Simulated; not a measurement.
# Sc2Cd6La3In, r2SCAN: a self-consistent calculation at fixed positions

Program: an electronic-structure code (development build), plane waves with its own PAW datasets. The cell is a stack of two films. It was generated, and needn't be a real material.

## Input

Lengths are in Å, energies in eV and positions fractional. Keys for the starting density, mixing and convergence are left out.

```yaml
crystal:
  lattice:
    - [4.974699, 0.063249, -0.030787]
    - [-0.072626, -5.753016, 0.082259]
    - [-0.068439, -0.15925, 11.270689]
  atoms:
    - { symbol: Sc, position: [0.836637, 0.615188, 0.450761] }
    - { symbol: Sc, position: [0.327285, 0.617212, 0.099881] }
    - { symbol: Cd, position: [0.817246, 0.869815, 0.175602] }
    - { symbol: Cd, position: [0.350658, 0.88705, 0.342759] }
    - { symbol: Cd, position: [0.847693, 0.13872, 0.441105] }
    - { symbol: Cd, position: [0.337972, 0.362035, 0.345509] }
    - { symbol: Cd, position: [0.862216, 0.348767, 0.185671] }
    - { symbol: Cd, position: [0.345225, 0.140869, 0.082917] }
    - { symbol: La, position: [0.003882, 0.025534, 0.87999] }
    - { symbol: La, position: [0.515194, 0.055927, 0.657527] }
    - { symbol: La, position: [0.544537, 0.551661, 0.870524] }
    - { symbol: In, position: [0.014403, 0.552161, 0.678342] }
kpoints:
  mp_grid: { grid: [4, 3, 2], shift: [0.0, 0.5, 0.5] }
magnetization:
  spin_polarized: false
scf:
  occupations: { method: methfessel_paxton, width: 0.0518 }
  lower_state_search: "off"
hamiltonian:
  pseudopotentials: { kind: paw }
  xc: r2scan
basis:
  ecutwfc: 500
```

## Result

- Free energy: -78296.3507 eV per cell, -6524.6959 eV per atom (its zero depends on the PAW datasets)
- Energy extrapolated to zero smearing: -78296.3514 eV per cell
- Valence electrons: 188
- k-points at the start of the run: 12
- Spin: not polarised

Electrons near each atom are the smooth valence density's integral over a sphere (radii in Å: Sc 1.40, Cd 1.40, La 1.40, In 1.40). The spheres may overlap, only waves up to 11 Å⁻¹ are summed, and the values aren't ionic charges.

| Atom | Electrons |
|---|---|
| Sc 1 | 9.43 |
| Sc 2 | 9.55 |
| Cd 3 | 18.82 |
| Cd 4 | 18.80 |
| Cd 5 | 18.90 |
| Cd 6 | 18.83 |
| Cd 7 | 18.82 |
| Cd 8 | 18.93 |
| La 9 | 8.24 |
| La 10 | 8.18 |
| La 11 | 8.29 |
| In 12 | 11.54 |

Long-wave Fourier components of the smooth valence density, as its integral over the cell times exp(-iG·r), in electrons:

| h k l | d, Å | Re | Im |
|---|---|---|---|
| 0 0 1 | 11.267 | -4.63 | -59.2 |
| 0 1 0 | 5.750 | 10.1 | -16.4 |
| 0 0 2 | 5.633 | -13.6 | -1.04 |
| 0 1 1 | 5.181 | -9.53 | -7.93 |
| 0 1 -1 | 5.064 | 12.8 | 12.1 |
| 1 0 0 | 4.973 | 3.14 | 1.35 |
| 1 0 -1 | 4.569 | -4.24 | -14.0 |
| 1 0 1 | 4.530 | -9.64 | -4.07 |
| 0 1 2 | 4.082 | 10.1 | -6.41 |
| 0 1 -2 | 3.968 | 8.21 | -10.2 |
| 1 -1 0 | 3.809 | -3.86 | 2.61 |
| 0 0 3 | 3.756 | -6.41 | -33.6 |
| 1 0 -2 | 3.750 | -15.2 | 10.4 |
| 1 1 0 | 3.716 | -9.13 | 0.86 |

This state isn't known to be the ground state.
